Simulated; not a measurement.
# Na8Ti4, r2SCAN: a self-consistent calculation at fixed positions

Program: an electronic-structure code (development build), plane waves with its own PAW datasets. The cell is a known structure type with other elements put in, then strained and with its atoms displaced. It was generated, and needn't be a real material.

## Input

Lengths are in Å, energies in eV and positions fractional. Keys for the starting density, mixing and convergence are left out.

```yaml
crystal:
  lattice:
    - [2.97507, 4.924627, 0.016689]
    - [-2.811825, 4.830378, 0.026707]
    - [-0.016241, 0.04062, 8.83044]
  atoms:
    - { symbol: Na, position: [0.999895, 0.012144, 0.000411] }
    - { symbol: Na, position: [0.010635, 0.011814, 0.503801] }
    - { symbol: Na, position: [0.842952, 0.817683, 0.245973] }
    - { symbol: Na, position: [0.175773, 0.66175, 0.751393] }
    - { symbol: Na, position: [0.339021, 0.82923, 0.245944] }
    - { symbol: Na, position: [0.17219, 0.190914, 0.745143] }
    - { symbol: Na, position: [0.813204, 0.349018, 0.244485] }
    - { symbol: Na, position: [0.683218, 0.151336, 0.753977] }
    - { symbol: Ti, position: [0.336389, 0.353887, 0.047036] }
    - { symbol: Ti, position: [0.657242, 0.663395, 0.559279] }
    - { symbol: Ti, position: [0.34833, 0.322498, 0.44036] }
    - { symbol: Ti, position: [0.651776, 0.679864, 0.950549] }
kpoints:
  mp_grid: { grid: [4, 4, 2], shift: [0.5, 0.5, 0.0] }
magnetization:
  spin_polarized: false
scf:
  occupations: { method: gaussian, width: 0.2052 }
  lower_state_search: "off"
hamiltonian:
  pseudopotentials: { kind: paw }
  xc: r2scan
basis:
  ecutwfc: 500
```

## Result

- Free energy: -21913.6990 eV per cell, -1826.1416 eV per atom (its zero depends on the PAW datasets)
- Energy extrapolated to zero smearing: -21913.4329 eV per cell
- Valence electrons: 120
- k-points at the start of the run: 16
- Spin: not polarised

Electrons near each atom are the smooth valence density's integral over a sphere (radii in Å: Na 1.40, Ti 1.40). The spheres may overlap, only waves up to 11 Å⁻¹ are summed, and the values aren't ionic charges.

| Atom | Electrons |
|---|---|
| Na 1 | 8.49 |
| Na 2 | 8.48 |
| Na 3 | 8.48 |
| Na 4 | 8.50 |
| Na 5 | 8.50 |
| Na 6 | 8.50 |
| Na 7 | 8.50 |
| Na 8 | 8.49 |
| Ti 9 | 10.49 |
| Ti 10 | 10.47 |
| Ti 11 | 10.47 |
| Ti 12 | 10.49 |

Long-wave Fourier components of the smooth valence density, as its integral over the cell times exp(-iG·r), in electrons:

| h k l | d, Å | Re | Im |
|---|---|---|---|
| 0 0 1 | 8.830 | 1.29 | 0.33 |
| 1 0 0 | 5.049 | 0.95 | -0.37 |
| 0 1 0 | 4.904 | 1.79 | 0.12 |
| 1 1 0 | 4.875 | 5.06 | -0.72 |
| 0 0 2 | 4.415 | -1.40 | -1.39 |
| 1 0 1 | 4.386 | 3.26 | 1.31 |
| 1 0 -1 | 4.380 | -3.22 | -0.32 |
| 0 1 1 | 4.302 | 2.72 | 2.67 |
| 1 1 1 | 4.285 | -2.19 | 0.55 |
| 0 1 -1 | 4.273 | -4.48 | 0.35 |
| 1 1 -1 | 4.252 | 3.62 | 2.28 |
| 1 0 2 | 3.326 | -4.74 | -2.38 |
| 1 0 -2 | 3.321 | -6.99 | 0.37 |
| 0 1 2 | 3.294 | -1.45 | -0.56 |

This state isn't known to be the ground state.
